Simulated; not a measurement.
# Cd6Os2, a composed functional: a self-consistent calculation at fixed positions

Program: an electronic-structure code (development build), plane waves with its own PAW datasets. The cell is a known structure type with other elements put in, then strained and with its atoms displaced. It was generated, and needn't be a real material.

## Input

Lengths are in Å, energies in eV and positions fractional. Keys for the starting density, mixing and convergence are left out.

```yaml
crystal:
  lattice:
    - [5.633139, -0.048123, -0.039423]
    - [-0.048123, 5.730893, -0.037173]
    - [-0.039423, -0.037173, 5.678398]
  atoms:
    - { symbol: Cd, position: [0.239673, 0.982038, 0.515961] }
    - { symbol: Cd, position: [0.483769, 0.773192, 0.999318] }
    - { symbol: Cd, position: [0.73261, 0.006637, 0.502891] }
    - { symbol: Cd, position: [0.510526, 0.280517, 0.04292] }
    - { symbol: Cd, position: [0.010241, 0.541798, 0.751663] }
    - { symbol: Cd, position: [0.024606, 0.460483, 0.221609] }
    - { symbol: Os, position: [0.990531, 0.991006, 0.023355] }
    - { symbol: Os, position: [0.457903, 0.505733, 0.533678] }
kpoints:
  mp_grid: { grid: [3, 3, 3], shift: [0.5, 0.0, 0.0] }
magnetization:
  spin_polarized: false
scf:
  occupations: { method: fermi_dirac }
  lower_state_search: "off"
hamiltonian:
  pseudopotentials: { kind: paw }
  xc: { exchange: { slater: 0.55, b88: 0.45 }, correlation: lyp }
basis:
  ecutwfc: 420
```

## Result

- Free energy: -71307.0373 eV per cell, -8913.3797 eV per atom (its zero depends on the PAW datasets)
- Energy extrapolated to zero smearing: -71306.9145 eV per cell
- Valence electrons: 152
- k-points at the start of the run: 14
- Spin: not polarised

Electrons near each atom are the smooth valence density's integral over a sphere (radii in Å: Cd 1.40, Os 1.40). The spheres may overlap, only waves up to 11 Å⁻¹ are summed, and the values aren't ionic charges.

| Atom | Electrons |
|---|---|
| Cd 1 | 18.70 |
| Cd 2 | 18.69 |
| Cd 3 | 18.66 |
| Cd 4 | 18.67 |
| Cd 5 | 18.72 |
| Cd 6 | 18.71 |
| Os 7 | 14.41 |
| Os 8 | 14.42 |

Long-wave Fourier components of the smooth valence density, as its integral over the cell times exp(-iG·r), in electrons:

| h k l | d, Å | Re | Im |
|---|---|---|---|
| 0 1 0 | 5.730 | 0.21 | 2.90 |
| 0 0 1 | 5.678 | 2.93 | -1.39 |
| 1 0 0 | 5.632 | -0.45 | -7.28 |
| 0 1 -1 | 4.060 | 0.16 | 0.83 |
| 1 -1 0 | 4.051 | -12.4 | 6.07 |
| 1 0 -1 | 4.027 | -5.84 | 2.08 |
| 0 1 1 | 4.007 | -24.3 | -2.49 |
| 1 1 0 | 3.983 | -2.89 | 7.24 |
| 1 0 1 | 3.971 | -4.00 | 3.15 |
| 1 -1 -1 | 3.299 | -5.90 | -0.52 |
| 1 -1 1 | 3.297 | 4.15 | -2.80 |
| 1 1 -1 | 3.290 | 0.29 | -2.80 |
| 1 1 1 | 3.232 | -2.32 | -2.17 |
| 0 2 0 | 2.865 | 40.8 | 10.5 |

This state isn't known to be the ground state.
